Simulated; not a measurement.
# Ca2Ni2Ge2H2, a composed functional: a self-consistent calculation at fixed positions

Program: an electronic-structure code (development build), plane waves with its own PAW datasets. The cell matches entry 4118243 of the Crystallography Open Database, at 1.028 times its volume per atom.

## Input

Lengths are in Å, energies in eV and positions fractional. Keys for the starting density, mixing and convergence are left out.

```yaml
crystal:
  lattice:
    - [4.036062, 0.0, 0.0]
    - [0.0, 4.036062, 0.0]
    - [0.0, 0.0, 7.830597]
  atoms:
    - { symbol: Ca, position: [0.25, 0.25, 0.15473] }
    - { symbol: Ca, position: [0.75, 0.75, 0.84527] }
    - { symbol: Ni, position: [0.75, 0.25, 0.5] }
    - { symbol: Ni, position: [0.25, 0.75, 0.5] }
    - { symbol: Ge, position: [0.25, 0.25, 0.65441] }
    - { symbol: Ge, position: [0.75, 0.75, 0.34559] }
    - { symbol: H, position: [0.75, 0.25, 0.0] }
    - { symbol: H, position: [0.25, 0.75, 0.0] }
kpoints:
  mp_grid: { grid: [5, 5, 3], shift: [0.0, 0.0, 0.5] }
magnetization:
  spin_polarized: false
scf:
  occupations: { method: fermi_dirac }
  lower_state_search: "off"
hamiltonian:
  pseudopotentials: { kind: paw }
  xc: { exchange: r2scan, correlation: pbe }
basis:
  ecutwfc: 500
```

## Result

- Free energy: -23973.9656 eV per cell, -2996.7457 eV per atom (its zero depends on the PAW datasets)
- Energy extrapolated to zero smearing: -23973.9124 eV per cell
- Valence electrons: 86
- k-points at the start of the run: 12
- Spin: not polarised

Electrons near each atom are the smooth valence density's integral over a sphere (radii in Å: Ca 1.40, Ni 1.38, Ge 1.40, H 0.66). The spheres may overlap, only waves up to 11 Å⁻¹ are summed, and the values aren't ionic charges.

| Atom | Electrons |
|---|---|
| Ca 1 | 8.38 |
| Ca 2 | 8.38 |
| Ni 3 | 17.77 |
| Ni 4 | 17.77 |
| Ge 5 | 13.18 |
| Ge 6 | 13.18 |
| H 7 | 0.66 |
| H 8 | 0.66 |

Long-wave Fourier components of the smooth valence density, as its integral over the cell times exp(-iG·r), in electrons:

| h k l | d, Å | Re | Im |
|---|---|---|---|
| 0 0 1 | 7.831 | -37.2 | 0.00 |
| 0 0 2 | 3.915 | 19.1 | 0.00 |
| 0 1 1 | 3.588 | 7.01 | 0.00 |
| 0 1 -1 | 3.588 | -7.01 | 0.00 |
| 1 0 1 | 3.588 | 7.01 | 0.00 |
| 1 0 -1 | 3.588 | -7.01 | 0.00 |
| 1 1 0 | 2.854 | -1.35 | 0.00 |
| 1 -1 0 | 2.854 | 1.35 | 0.00 |
| 0 1 2 | 2.810 | -27.2 | 0.00 |
| 0 1 -2 | 2.810 | 27.2 | 0.00 |
| 1 0 2 | 2.810 | -27.2 | 0.00 |
| 1 0 -2 | 2.810 | 27.2 | 0.00 |
| 1 1 1 | 2.681 | -19.7 | 0.00 |
| 1 1 -1 | 2.681 | -19.7 | 0.00 |

This state isn't known to be the ground state.
